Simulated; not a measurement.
# Au2Ag2As4, a composed functional: a self-consistent calculation at fixed positions

Program: an electronic-structure code (development build), plane waves with its own PAW datasets. The cell is a known structure type with other elements put in, at an estimated volume. It was generated, and needn't be a real material.

## Input

Lengths are in Å, energies in eV and positions fractional. Keys for the starting density, mixing and convergence are left out.

```yaml
crystal:
  lattice:
    - [4.65251, 0.0, 0.0]
    - [0.0, 4.012381, 0.0]
    - [0.004712, 0.0, 6.752677]
  atoms:
    - { symbol: Au, position: [0.0, 0.0, 0.0] }
    - { symbol: Au, position: [0.0, 0.0, 0.5] }
    - { symbol: Ag, position: [0.5, 0.5, 0.0] }
    - { symbol: Ag, position: [0.5, 0.5, 0.5] }
    - { symbol: As, position: [0.6277, 0.0, 0.2509] }
    - { symbol: As, position: [0.3723, 0.0, 0.7491] }
    - { symbol: As, position: [0.1089, 0.5, 0.2582] }
    - { symbol: As, position: [0.8911, 0.5, 0.7418] }
kpoints:
  mp_grid: { grid: [3, 3, 2], shift: [0, 0, 0] }
magnetization:
  spin_polarized: false
scf:
  occupations: { method: fermi_dirac }
hamiltonian:
  pseudopotentials: { kind: paw }
  xc:
    exchange: pbe
    correlation: pbe
    exx: { coeff: 0.323, omega: 0.232 }
basis:
  ecutwfc: 420
```

## Result

The hybrid ran on the mesh above. Its free energy and density were then corrected to a 4×5×3 mesh, by adding the change that a PBE run showed between the two meshes.

- Free energy: -60921.2508 eV per cell, -7615.1564 eV per atom (its zero depends on the PAW datasets)
- Valence electrons: 136
- k-points at the start of the run: 8
- Spin: not polarised

Electrons near each atom are the smooth valence density's integral over a sphere (radii in Å: Au 1.40, Ag 1.40, As 1.40). The spheres may overlap, only waves up to 11 Å⁻¹ are summed, and the values aren't ionic charges.

| Atom | Electrons |
|---|---|
| Au 1 | 18.20 |
| Au 2 | 18.28 |
| Ag 3 | 18.37 |
| Ag 4 | 18.45 |
| As 5 | 14.34 |
| As 6 | 14.34 |
| As 7 | 14.24 |
| As 8 | 14.24 |

Long-wave Fourier components of the smooth valence density, as its integral over the cell times exp(-iG·r), in electrons:

| h k l | d, Å | Re | Im |
|---|---|---|---|
| 0 0 1 | 6.753 | -1.54 | 0.00 |
| 1 0 0 | 4.652 | 1.00 | 0.00 |
| 0 1 0 | 4.012 | -1.21 | 0.00 |
| 1 0 1 | 3.832 | 1.20 | 0.00 |
| 1 0 -1 | 3.830 | -2.82 | 0.00 |
| 0 1 1 | 3.449 | 1.00 | 0.00 |
| 0 1 -1 | 3.449 | 1.00 | 0.00 |
| 0 0 2 | 3.376 | 10.2 | 0.00 |
| 1 1 0 | 3.038 | 19.4 | 0.00 |
| 1 -1 0 | 3.038 | 19.4 | 0.00 |
| 1 1 1 | 2.771 | 26.4 | 0.00 |
| 1 -1 1 | 2.771 | 26.4 | 0.00 |
| 1 1 -1 | 2.770 | -24.8 | 0.00 |
| 1 -1 -1 | 2.770 | -24.8 | 0.00 |

This state isn't known to be the ground state.
